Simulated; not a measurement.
# Au2Tm2Sn2, PBE: a self-consistent calculation at fixed positions

Program: an electronic-structure code (development build), plane waves with its own PAW datasets. The cell is strained, with displaced atoms. It was generated, and needn't be a real material.

## Input

Lengths are in Å, energies in eV and positions fractional. Keys for the starting density, mixing and convergence are left out.

```yaml
crystal:
  lattice:
    - [-3.320348, 6.61124, 3.350154]
    - [3.294737, 0.02903, 3.266483]
    - [3.323199, 3.306762, 0.000567]
  atoms:
    - { symbol: Au, position: [0.129623, 0.390221, 0.227238] }
    - { symbol: Au, position: [0.62329, 0.860484, 0.237532] }
    - { symbol: Tm, position: [0.246788, 0.729176, 0.508613] }
    - { symbol: Tm, position: [0.764347, 0.290203, 0.467705] }
    - { symbol: Sn, position: [0.995393, 0.011553, 0.003566] }
    - { symbol: Sn, position: [0.487568, 0.526415, 0.999544] }
kpoints:
  mp_grid: { grid: [3, 5, 5], shift: [0.0, 0.0, 0.5] }
magnetization:
  spin_polarized: true
scf:
  occupations: { method: fermi_dirac }
hamiltonian:
  pseudopotentials: { kind: paw }
  xc: pbe
basis:
  ecutwfc: 420
```

## Result

- Free energy: -64174.2941 eV per cell, -10695.7157 eV per atom (its zero depends on the PAW datasets)
- Energy extrapolated to zero smearing: -64174.0499 eV per cell
- Valence electrons: 112
- k-points at the start of the run: 38
- Spin: collinear
- Total spin moment of the cell: about 3.1 μB

Electrons near each atom are the smooth valence density's integral over a sphere (radii in Å: Au 1.40, Tm 1.40, Sn 1.40). The spheres may overlap, only waves up to 11 Å⁻¹ are summed, and the values aren't ionic charges. The spin moments are the program's own, from other spheres that don't overlap.

| Atom | Electrons | Spin moment, μB |
|---|---|---|
| Au 1 | 18.07 | 0.01 |
| Au 2 | 18.04 | 0.01 |
| Tm 3 | 20.94 | 1.47 |
| Tm 4 | 20.92 | 1.46 |
| Sn 5 | 12.35 | 0.01 |
| Sn 6 | 12.32 | 0.01 |

Long-wave Fourier components of the smooth valence density, as its integral over the cell times exp(-iG·r), in electrons:

| h k l | d, Å | Re | Im |
|---|---|---|---|
| 1 0 0 | 7.674 | 1.89 | -1.20 |
| 0 1 1 | 3.990 | 3.49 | 2.08 |
| 1 0 1 | 3.975 | 2.98 | -0.87 |
| 0 1 0 | 3.939 | -8.61 | 3.24 |
| 2 0 0 | 3.837 | -16.3 | -23.4 |
| 1 1 1 | 3.817 | -18.5 | 27.0 |
| 0 0 1 | 3.816 | -12.4 | -30.5 |
| 1 -1 0 | 3.773 | -15.7 | 30.1 |
| 1 -1 -1 | 3.315 | 25.3 | 4.58 |
| 2 0 1 | 3.299 | 25.4 | -0.47 |
| 1 1 0 | 3.287 | 24.3 | -3.94 |
| 1 0 -1 | 3.043 | -4.99 | -0.54 |
| 2 1 1 | 3.038 | -3.63 | -1.48 |
| 2 -1 0 | 3.015 | 2.04 | -0.58 |

This state isn't known to be the ground state. An open f shell has many self-consistent states, and a run often ends in a higher one.
